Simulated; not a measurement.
# TbAs, PBE +U with spin-orbit coupling: a self-consistent calculation at fixed positions

Program: an electronic-structure code (development build), plane waves with its own PAW datasets. The cell is a known structure type with other elements put in, at an estimated volume. It was generated, and needn't be a real material.

## Input

Lengths are in Å, energies in eV and positions fractional. Keys for the starting density, mixing and convergence are left out.

```yaml
crystal:
  lattice:
    - [0.0, 2.97341351, 2.97341351]
    - [2.97341351, 0.0, 2.97341351]
    - [2.97341351, 2.97341351, 0.0]
  atoms:
    - { symbol: Tb, position: [0.0, 0.0, 0.0] }
    - { symbol: As, position: [0.5, 0.5, 0.5] }
kpoints:
  mp_grid: { grid: [5, 5, 5], shift: [0.0, 0.0, 0.0] }
magnetization:
  noncollinear: true
  spin_orbit: true
scf:
  occupations: { method: gaussian, width: 0.0381 }
hamiltonian:
  pseudopotentials: { kind: paw_fr }
  xc: pbe
  hubbard:
    projectors: all-electron-ortho-atomic
    sites: [{ species: Tb, l: f, u_eff: 5.38 }]
basis:
  ecutwfc: 420
```

## Result

- Free energy: -14808.5274 eV per cell, -7404.2637 eV per atom (its zero depends on the PAW datasets)
- Energy extrapolated to zero smearing: -14808.5270 eV per cell
- Valence electrons: 34
- k-points at the start of the run: 63 (the crystal's symmetry wasn't imposed)
- Spin: spinor wavefunctions, with every site's spin moment under 0.01 μB

Electrons near each atom are the smooth valence density's integral over a sphere (radii in Å: Tb 1.40, As 1.40). The spheres may overlap, only waves up to 11 Å⁻¹ are summed, and the values aren't ionic charges.

| Atom | Electrons |
|---|---|
| Tb 1 | 16.66 |
| As 2 | 14.21 |

Eigenvalues of the Hubbard occupation matrices (spin and orbital together):

- Tb 1 4f: 0.01 0.01 0.03 0.03 0.04 0.04 1.00 1.00 1.00 1.00 1.00 1.00 1.00 1.00

Long-wave Fourier components of the smooth valence density, as its integral over the cell times exp(-iG·r), in electrons:

| h k l | d, Å | Re | Im |
|---|---|---|---|
| 0 0 1 | 3.433 | 1.61 | 0.00 |
| 0 1 0 | 3.433 | 1.61 | 0.00 |
| 1 0 0 | 3.433 | 1.61 | 0.00 |
| 1 1 1 | 3.433 | 1.61 | 0.00 |
| 0 1 1 | 2.973 | 21.4 | 0.00 |
| 1 0 1 | 2.973 | 21.4 | 0.00 |
| 1 1 0 | 2.973 | 21.4 | 0.00 |
| 0 1 -1 | 2.103 | 15.6 | 0.00 |
| 1 0 -1 | 2.103 | 15.6 | 0.00 |
| 1 1 2 | 2.103 | 15.6 | 0.00 |
| 1 2 1 | 2.103 | 15.6 | 0.00 |
| 1 -1 0 | 2.103 | 15.6 | 0.00 |
| 2 1 1 | 2.103 | 15.6 | 0.00 |
| 0 1 2 | 1.793 | 0.22 | 0.00 |

A later search on this cell and these settings reached a state 2552 meV per atom lower, so the state above isn't the ground state. An open f shell has many self-consistent states, and a run often ends in a higher one.
